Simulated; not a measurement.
# Al3Cu2Mg2, r2SCAN: a self-consistent calculation at fixed positions

Program: an electronic-structure code (development build), plane waves with its own PAW datasets. The cell is a crystal's, with a point defect. It was generated, and needn't be a real material.

## Input

Lengths are in Å, energies in eV and positions fractional. Keys for the starting density, mixing and convergence are left out.

```yaml
crystal:
  lattice:
    - [4.142629, 0.011514, -0.003774]
    - [2.058019, -4.763694, -0.012045]
    - [0.006702, -0.015622, -7.293972]
  atoms:
    - { symbol: Al, position: [0.3425, 0.31535, 0.96131] }
    - { symbol: Al, position: [0.672081, 0.739504, 0.081379] }
    - { symbol: Al, position: [0.248982, 0.309005, 0.537962] }
    - { symbol: Cu, position: [0.797415, 0.429822, 0.733027] }
    - { symbol: Cu, position: [0.223211, 0.591242, 0.246918] }
    - { symbol: Mg, position: [0.086797, 0.861215, 0.753639] }
    - { symbol: Mg, position: [0.939868, 0.113071, 0.21021] }
kpoints:
  mp_grid: { grid: [5, 4, 3], shift: [0.0, 0.5, 0.0] }
magnetization:
  spin_polarized: false
scf:
  occupations: { method: fermi_dirac, width: 0.1397 }
  lower_state_search: "off"
hamiltonian:
  pseudopotentials: { kind: paw }
  xc: r2scan
basis:
  ecutwfc: 500
```

## Result

- Free energy: -18735.1405 eV per cell, -2676.4486 eV per atom (its zero depends on the PAW datasets)
- Energy extrapolated to zero smearing: -18735.0434 eV per cell
- Valence electrons: 67
- k-points at the start of the run: 30
- Spin: not polarised

Electrons near each atom are the smooth valence density's integral over a sphere (radii in Å: Al 1.40, Cu 1.40, Mg 1.40). The spheres may overlap, only waves up to 11 Å⁻¹ are summed, and the values aren't ionic charges.

| Atom | Electrons |
|---|---|
| Al 1 | 1.99 |
| Al 2 | 2.02 |
| Al 3 | 1.97 |
| Cu 4 | 18.58 |
| Cu 5 | 18.64 |
| Mg 6 | 8.76 |
| Mg 7 | 8.93 |

Long-wave Fourier components of the smooth valence density, as its integral over the cell times exp(-iG·r), in electrons:

| h k l | d, Å | Re | Im |
|---|---|---|---|
| 0 0 1 | 7.294 | 2.90 | 0.12 |
| 0 1 0 | 4.769 | -19.2 | 1.63 |
| 0 1 1 | 4.000 | 8.64 | -1.12 |
| 0 1 -1 | 3.984 | -2.92 | 2.63 |
| 1 0 0 | 3.808 | 20.2 | -2.60 |
| 1 1 0 | 3.792 | 20.8 | -0.53 |
| 0 0 2 | 3.647 | -43.4 | -8.11 |
| 1 0 -1 | 3.375 | 23.2 | -2.31 |
| 1 0 1 | 3.375 | -21.8 | 1.07 |
| 1 1 1 | 3.369 | 25.6 | -2.14 |
| 1 1 -1 | 3.360 | -22.5 | 5.02 |
| 0 1 2 | 2.903 | 12.2 | -2.61 |
| 0 1 -2 | 2.891 | 18.4 | -4.41 |
| 1 0 -2 | 2.634 | -21.1 | 5.58 |

This state isn't known to be the ground state.
